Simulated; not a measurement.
# H, PBE: a self-consistent calculation at fixed positions

Program: an electronic-structure code (development build), plane waves with its own PAW datasets. The cell is a known structure type with other elements put in, then strained and with its atoms displaced. It was generated, and needn't be a real material.

## Input

Lengths are in Å, energies in eV and positions fractional. Keys for the starting density, mixing and convergence are left out.

```yaml
crystal:
  lattice:
    - [-1.178972, 1.191474, 1.192701]
    - [1.17708, -1.186464, 1.185799]
    - [1.203052, 1.210544, -1.187691]
  atoms:
    - { symbol: H, position: [0.003321, 0.001879, 0.009895] }
kpoints:
  mp_grid: { grid: [10, 10, 10], shift: [0.0, 0.5, 0.5] }
magnetization:
  spin_polarized: false
scf:
  occupations: { method: fermi_dirac }
  lower_state_search: "off"
hamiltonian:
  pseudopotentials: { kind: paw }
  xc: pbe
basis:
  ecutwfc: 420
```

## Result

- Free energy: -14.1509 eV per cell, -14.1509 eV per atom (its zero depends on the PAW datasets)
- Energy extrapolated to zero smearing: -14.1474 eV per cell
- Valence electrons: 1
- k-points at the start of the run: 500
- Spin: not polarised

Electrons near each atom are the smooth valence density's integral over a sphere (radii in Å: H 0.66). The spheres may overlap, only waves up to 11 Å⁻¹ are summed, and the values aren't ionic charges.

| Atom | Electrons |
|---|---|
| H 1 | 0.41 |

Long-wave Fourier components of the smooth valence density, as its integral over the cell times exp(-iG·r), in electrons:

| h k l | d, Å | Re | Im |
|---|---|---|---|
| 0 0 1 | 1.708 | 0.21 | -0.01 |
| 1 0 0 | 1.694 | 0.20 | 0.00 |
| 0 1 -1 | 1.686 | 0.20 | 0.01 |
| 1 0 -1 | 1.684 | 0.20 | 0.01 |
| 0 1 0 | 1.681 | 0.20 | 0.00 |
| 1 -1 0 | 1.674 | 0.20 | 0.00 |
| 1 -1 1 | 1.201 | 0.09 | -0.01 |
| 1 -1 -1 | 1.190 | 0.09 | 0.00 |
| 1 1 -1 | 1.189 | 0.09 | 0.00 |
| 1 0 1 | 0.985 | 0.05 | 0.00 |
| 0 1 -2 | 0.983 | 0.05 | 0.01 |
| 0 1 1 | 0.980 | 0.05 | 0.00 |
| 1 0 -2 | 0.979 | 0.05 | 0.01 |
| 1 1 0 | 0.977 | 0.05 | 0.00 |

This state isn't known to be the ground state.
